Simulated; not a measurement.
# Sr4Fe2F2O6, revPBE: a self-consistent calculation at fixed positions

Program: an electronic-structure code (development build), plane waves with its own PAW datasets. The cell is a slab in vacuum. It was generated, and needn't be a real material.

## Input

Lengths are in Å, energies in eV and positions fractional. Keys for the starting density, mixing and convergence are left out.

```yaml
crystal:
  lattice:
    - [3.866615, 0.0, 0.0]
    - [0.010155, 3.914264, 0.0]
    - [0.0, 0.0, 29.83258351]
  atoms:
    - { symbol: Sr, position: [0.241785, 0.250917, 0.28492336] }
    - { symbol: Sr, position: [0.665576, 0.774284, 0.62942768] }
    - { symbol: Sr, position: [0.218805, 0.244916, 0.40902818] }
    - { symbol: Sr, position: [0.678443, 0.756081, 0.50466872] }
    - { symbol: Fe, position: [0.708496, 0.764545, 0.35523907] }
    - { symbol: Fe, position: [0.153314, 0.274683, 0.56112122] }
    - { symbol: F, position: [0.60729, 0.78097, 0.71507664] }
    - { symbol: F, position: [0.139462, 0.277276, 0.65295257] }
    - { symbol: O, position: [0.24387, 0.757367, 0.3409445] }
    - { symbol: O, position: [0.73408, 0.23975, 0.34271606] }
    - { symbol: O, position: [0.66606, 0.245597, 0.56943986] }
    - { symbol: O, position: [0.175233, 0.778931, 0.57237071] }
    - { symbol: O, position: [0.71665, 0.754212, 0.41756037] }
    - { symbol: O, position: [0.159516, 0.268025, 0.4893901] }
kpoints:
  mp_grid: { grid: [5, 5, 1], shift: [0.5, 0.5, 0.0] }
magnetization:
  spin_polarized: false
scf:
  occupations: { method: fermi_dirac }
  lower_state_search: "off"
hamiltonian:
  pseudopotentials: { kind: paw }
  xc: revpbe
efield:
  axis: 3
  dipole_correction: true
basis:
  ecutwfc: 420
```

## Result

- Free energy: -28202.5720 eV per cell, -2014.4694 eV per atom (its zero depends on the PAW datasets)
- Energy extrapolated to zero smearing: -28202.2781 eV per cell
- Valence electrons: 122
- k-points at the start of the run: 13
- Spin: not polarised

Electrons near each atom are the smooth valence density's integral over a sphere (radii in Å: Sr 1.40, Fe 1.40, F 0.96, O 0.95). The spheres may overlap, only waves up to 11 Å⁻¹ are summed, and the values aren't ionic charges.

| Atom | Electrons |
|---|---|
| Sr 1 | 8.04 |
| Sr 2 | 7.99 |
| Sr 3 | 8.08 |
| Sr 4 | 8.04 |
| Fe 5 | 16.48 |
| Fe 6 | 16.02 |
| F 7 | 6.44 |
| F 8 | 6.62 |
| O 9 | 5.66 |
| O 10 | 5.65 |
| O 11 | 5.65 |
| O 12 | 5.64 |
| O 13 | 5.63 |
| O 14 | 5.57 |

Long-wave Fourier components of the smooth valence density, as its integral over the cell times exp(-iG·r), in electrons:

| h k l | d, Å | Re | Im |
|---|---|---|---|
| 0 0 1 | 29.833 | -85.6 | -9.76 |
| 0 0 2 | 14.916 | 14.6 | 5.17 |
| 0 0 3 | 9.944 | 26.4 | 11.3 |
| 0 0 4 | 7.458 | -20.9 | -25.9 |
| 0 0 5 | 5.966 | 1.73 | 28.6 |
| 0 0 6 | 4.972 | 4.03 | -18.9 |
| 0 0 7 | 4.262 | 0.44 | 3.54 |
| 0 1 0 | 3.914 | 1.80 | -0.07 |
| 0 1 1 | 3.881 | 2.24 | 2.31 |
| 0 1 -1 | 3.881 | -2.95 | 3.94 |
| 1 0 0 | 3.867 | 0.20 | 0.22 |
| 1 0 1 | 3.834 | -0.43 | 2.61 |
| 1 0 -1 | 3.834 | -7.05 | 0.05 |
| 0 1 2 | 3.786 | -15.7 | -7.72 |

This state isn't known to be the ground state.
